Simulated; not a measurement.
# Au2Br5Cs2, r2SCAN with spin-orbit coupling: a self-consistent calculation at fixed positions

Program: an electronic-structure code (development build), plane waves with its own PAW datasets. The cell is a crystal's, with a point defect. It was generated, and needn't be a real material.

## Input

Lengths are in Å, energies in eV and positions fractional. Keys for the starting density, mixing and convergence are left out.

```yaml
crystal:
  lattice:
    - [0.00373, 7.96134, 0.008402]
    - [7.979963, 0.00373, 0.0149]
    - [3.98099, 3.976413, -5.791458]
  atoms:
    - { symbol: Au, position: [0.994864, 0.008811, 0.993761] }
    - { symbol: Au, position: [0.489434, 0.515816, 0.994555] }
    - { symbol: Br, position: [0.201885, 0.201976, 0.010383] }
    - { symbol: Br, position: [0.210743, 0.769525, 0.987456] }
    - { symbol: Br, position: [0.794374, 0.830019, 0.963339] }
    - { symbol: Br, position: [0.703185, 0.711828, 0.621393] }
    - { symbol: Br, position: [0.284175, 0.297897, 0.441462] }
    - { symbol: Cs, position: [0.775604, 0.261962, 0.467789] }
    - { symbol: Cs, position: [0.27346, 0.717846, 0.483766] }
kpoints:
  mp_grid: { grid: [3, 3, 3], shift: [0.0, 0.5, 0.0] }
magnetization:
  noncollinear: true
  spin_orbit: true
scf:
  occupations: { method: fermi_dirac }
hamiltonian:
  pseudopotentials: { kind: paw_fr }
  xc: r2scan
basis:
  ecutwfc: 500
```

## Result

- Free energy: -51578.3829 eV per cell, -5730.9314 eV per atom (its zero depends on the PAW datasets)
- Energy extrapolated to zero smearing: -51578.3164 eV per cell
- Valence electrons: 91
- k-points at the start of the run: 14
- Spin: spinor wavefunctions, with every site's spin moment under 0.01 μB

Electrons near each atom are the smooth valence density's integral over a sphere (radii in Å: Au 1.40, Br 1.40, Cs 1.40). The spheres may overlap, only waves up to 11 Å⁻¹ are summed, and the values aren't ionic charges.

| Atom | Electrons |
|---|---|
| Au 1 | 17.97 |
| Au 2 | 17.95 |
| Br 3 | 6.19 |
| Br 4 | 6.06 |
| Br 5 | 6.22 |
| Br 6 | 6.39 |
| Br 7 | 6.09 |
| Cs 8 | 6.66 |
| Cs 9 | 6.67 |

Long-wave Fourier components of the smooth valence density, as its integral over the cell times exp(-iG·r), in electrons:

| h k l | d, Å | Re | Im |
|---|---|---|---|
| 0 1 0 | 6.587 | 0.31 | 6.13 |
| 1 0 0 | 6.572 | 1.94 | -6.47 |
| 0 1 1 | 6.564 | 1.07 | 7.78 |
| 1 0 1 | 6.559 | 0.59 | -5.35 |
| 0 0 1 | 5.803 | 27.6 | 2.47 |
| 1 1 1 | 5.639 | 27.0 | -1.37 |
| 1 -1 0 | 5.633 | 37.1 | 6.83 |
| 1 1 0 | 4.052 | 28.0 | -0.57 |
| 1 -1 1 | 4.044 | 34.5 | 4.71 |
| 1 -1 -1 | 4.040 | 34.5 | -3.71 |
| 1 1 2 | 4.036 | 27.3 | 6.55 |
| 0 2 1 | 3.990 | 34.2 | -1.50 |
| 2 0 1 | 3.981 | 34.4 | -1.78 |
| 0 1 -1 | 3.486 | 11.2 | 4.13 |

A later search on this cell and these settings reached a state 4.0 meV per atom lower, so the state above isn't the ground state.
